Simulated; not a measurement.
# Fe6P3, PBE: a self-consistent calculation at fixed positions

Program: an electronic-structure code (development build), plane waves with its own PAW datasets. The cell matches entry 9012616 of the Crystallography Open Database, at 0.983 times its volume per atom.

## Input

Lengths are in Å, energies in eV and positions fractional. Keys for the starting density, mixing and convergence are left out.

```yaml
crystal:
  lattice:
    - [5.84376606, 0.0, 0.0]
    - [-2.92188303, 5.06084857, 0.0]
    - [0.0, 0.0, 3.41756405]
  atoms:
    - { symbol: Fe, position: [0.256, 0.0, 0.0] }
    - { symbol: Fe, position: [0.744, 0.744, 0.0] }
    - { symbol: Fe, position: [0.0, 0.256, 0.0] }
    - { symbol: Fe, position: [0.589, 0.0, 0.5] }
    - { symbol: Fe, position: [0.411, 0.411, 0.5] }
    - { symbol: Fe, position: [0.0, 0.589, 0.5] }
    - { symbol: P, position: [0.33333, 0.66667, 0.0] }
    - { symbol: P, position: [0.66667, 0.33333, 0.0] }
    - { symbol: P, position: [0.0, 0.0, 0.5] }
kpoints:
  mp_grid: { grid: [4, 4, 5], shift: [0.0, 0.0, 0.0] }
magnetization:
  spin_polarized: true
  magnetic_field: 38.19
scf:
  occupations: { method: methfessel_paxton, width: 0.0105 }
hamiltonian:
  pseudopotentials: { kind: paw }
  xc: pbe
basis:
  ecutwfc: 420
```

## Result

- Free energy: -29154.1773 eV per cell, -3239.3530 eV per atom (its zero depends on the PAW datasets)
- Energy extrapolated to zero smearing: -29154.1773 eV per cell
- Valence electrons: 111
- k-points at the start of the run: 12
- Spin: collinear
- Total spin moment of the cell: about 8.9 μB

Electrons near each atom are the smooth valence density's integral over a sphere (radii in Å: Fe 1.40, P 1.39). The spheres may overlap, only waves up to 11 Å⁻¹ are summed, and the values aren't ionic charges. The spin moments are the program's own, from other spheres that don't overlap.

| Atom | Electrons | Spin moment, μB |
|---|---|---|
| Fe 1 | 16.58 | 0.81 |
| Fe 2 | 16.58 | 0.81 |
| Fe 3 | 16.58 | 0.81 |
| Fe 4 | 15.91 | 2.22 |
| Fe 5 | 15.91 | 2.22 |
| Fe 6 | 15.91 | 2.22 |
| P 7 | 5.37 | -0.05 |
| P 8 | 5.37 | -0.05 |
| P 9 | 5.54 | -0.04 |

Long-wave Fourier components of the smooth valence density, as its integral over the cell times exp(-iG·r), in electrons:

| h k l | d, Å | Re | Im |
|---|---|---|---|
| 0 1 0 | 5.061 | 3.27 | 0.00 |
| 1 0 0 | 5.061 | 3.27 | 0.00 |
| 1 -1 0 | 5.061 | 3.27 | 0.00 |
| 0 0 1 | 3.418 | 2.48 | 0.00 |
| 1 1 0 | 2.922 | -21.3 | -1.46 |
| 1 -2 0 | 2.922 | -21.3 | -1.46 |
| 2 -1 0 | 2.922 | -21.3 | 1.46 |
| 0 1 1 | 2.832 | 14.8 | 0.00 |
| 0 1 -1 | 2.832 | 14.8 | 0.00 |
| 1 0 1 | 2.832 | 14.8 | 0.00 |
| 1 0 -1 | 2.832 | 14.8 | 0.00 |
| 1 -1 1 | 2.832 | 14.8 | 0.00 |
| 1 -1 -1 | 2.832 | 14.8 | 0.00 |
| 0 2 0 | 2.530 | 8.94 | 0.00 |

This state isn't known to be the ground state.
